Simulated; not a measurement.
# Hf2F2Sn2, a composed functional: a self-consistent calculation at fixed positions

Program: an electronic-structure code (development build), plane waves with its own PAW datasets. The cell is a known structure type with other elements put in, at an estimated volume. It was generated, and needn't be a real material.

## Input

Lengths are in Å, energies in eV and positions fractional. Keys for the starting density, mixing and convergence are left out.

```yaml
crystal:
  lattice:
    - [3.631226, 0.0, 0.0]
    - [0.0, 3.631226, 0.0]
    - [0.0, 0.0, 7.97556]
  atoms:
    - { symbol: Hf, position: [0.0, 0.5, 0.241] }
    - { symbol: Hf, position: [0.5, 0.0, 0.759] }
    - { symbol: F, position: [0.0, 0.5, 0.62] }
    - { symbol: F, position: [0.5, 0.0, 0.38] }
    - { symbol: Sn, position: [0.0, 0.0, 0.0] }
    - { symbol: Sn, position: [0.5, 0.5, 0.0] }
kpoints:
  mp_grid: { grid: [3, 3, 1], shift: [0, 0, 0] }
magnetization:
  spin_polarized: false
scf:
  occupations: { method: fermi_dirac, width: 0.0932 }
hamiltonian:
  pseudopotentials: { kind: paw }
  xc: { exchange: pbe, correlation: pbe, exx: { coeff: 0.177 } }
total_charge: -1
basis:
  ecutwfc: 420
```

## Result

The hybrid ran on the mesh above. Its free energy and density were then corrected to a 5×5×3 mesh, by adding the change that a PBE run showed between the two meshes.

- Free energy: -45087.6809 eV per cell, -7514.6135 eV per atom (its zero depends on the PAW datasets)
- Valence electrons: 95
- k-points at the start of the run: 3
- Spin: not polarised

Electrons near each atom are the smooth valence density's integral over a sphere (radii in Å: Hf 1.40, F 0.96, Sn 1.40). The spheres may overlap, only waves up to 11 Å⁻¹ are summed, and the values aren't ionic charges.

| Atom | Electrons |
|---|---|
| Hf 1 | 24.28 |
| Hf 2 | 24.28 |
| F 3 | 6.67 |
| F 4 | 6.67 |
| Sn 5 | 13.40 |
| Sn 6 | 13.40 |

Long-wave Fourier components of the smooth valence density, as its integral over the cell times exp(-iG·r), in electrons:

| h k l | d, Å | Re | Im |
|---|---|---|---|
| 0 0 1 | 7.976 | 18.6 | 0.00 |
| 0 0 2 | 3.988 | -19.4 | 0.00 |
| 0 1 1 | 3.305 | 0.00 | 29.0 |
| 0 1 -1 | 3.305 | 0.00 | -29.0 |
| 1 0 1 | 3.305 | 0.00 | -29.0 |
| 1 0 -1 | 3.305 | 0.00 | 29.0 |
| 0 1 2 | 2.685 | 0.00 | 14.2 |
| 0 1 -2 | 2.685 | 0.00 | -14.2 |
| 1 0 2 | 2.685 | 0.00 | -14.2 |
| 1 0 -2 | 2.685 | 0.00 | 14.2 |
| 0 0 3 | 2.659 | 15.1 | 0.00 |
| 1 1 0 | 2.568 | -26.9 | 0.00 |
| 1 -1 0 | 2.568 | -26.9 | 0.00 |
| 1 1 1 | 2.444 | 18.7 | 0.00 |

This state isn't known to be the ground state.
